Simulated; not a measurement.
# AuC2, PBE: a self-consistent calculation at fixed positions

Program: an electronic-structure code (development build), plane waves with its own PAW datasets. The cell is a known structure type with other elements put in, at an estimated volume. It was generated, and needn't be a real material.

## Input

Lengths are in Å, energies in eV and positions fractional. Keys for the starting density, mixing and convergence are left out.

```yaml
crystal:
  lattice:
    - [0.0, 2.563629, 2.563629]
    - [2.563629, 0.0, 2.563629]
    - [2.563629, 2.563629, 0.0]
  atoms:
    - { symbol: Au, position: [0.0, 0.0, 0.0] }
    - { symbol: C, position: [0.25, 0.25, 0.25] }
    - { symbol: C, position: [0.75, 0.75, 0.75] }
kpoints:
  mp_grid: { grid: [6, 6, 6], shift: [0.0, 0.0, 0.0] }
magnetization:
  spin_polarized: false
scf:
  occupations: { method: fermi_dirac }
  lower_state_search: "off"
hamiltonian:
  pseudopotentials: { kind: paw }
  xc: pbe
basis:
  ecutwfc: 420
```

## Result

- Free energy: -13643.1906 eV per cell, -4547.7302 eV per atom (its zero depends on the PAW datasets)
- Energy extrapolated to zero smearing: -13643.1674 eV per cell
- Valence electrons: 27
- k-points at the start of the run: 16
- Spin: not polarised

Electrons near each atom are the smooth valence density's integral over a sphere (radii in Å: Au 1.40, C 1.06). The spheres may overlap, only waves up to 11 Å⁻¹ are summed, and the values aren't ionic charges.

| Atom | Electrons |
|---|---|
| Au 1 | 18.30 |
| C 2 | 3.51 |
| C 3 | 3.51 |

Long-wave Fourier components of the smooth valence density, as its integral over the cell times exp(-iG·r), in electrons:

| h k l | d, Å | Re | Im |
|---|---|---|---|
| 0 0 1 | 2.960 | 11.4 | 0.00 |
| 0 1 0 | 2.960 | 11.4 | 0.00 |
| 1 0 0 | 2.960 | 11.4 | 0.00 |
| 1 1 1 | 2.960 | 11.4 | 0.00 |
| 0 1 1 | 2.564 | 6.21 | 0.00 |
| 1 0 1 | 2.564 | 6.21 | 0.00 |
| 1 1 0 | 2.564 | 6.21 | 0.00 |
| 0 1 -1 | 1.813 | 7.52 | 0.00 |
| 1 0 -1 | 1.813 | 7.52 | 0.00 |
| 1 1 2 | 1.813 | 7.52 | 0.00 |
| 1 -1 0 | 1.813 | 7.52 | 0.00 |
| 1 2 1 | 1.813 | 7.52 | 0.00 |
| 2 1 1 | 1.813 | 7.52 | 0.00 |
| 0 1 2 | 1.546 | 4.01 | 0.00 |

This state isn't known to be the ground state.
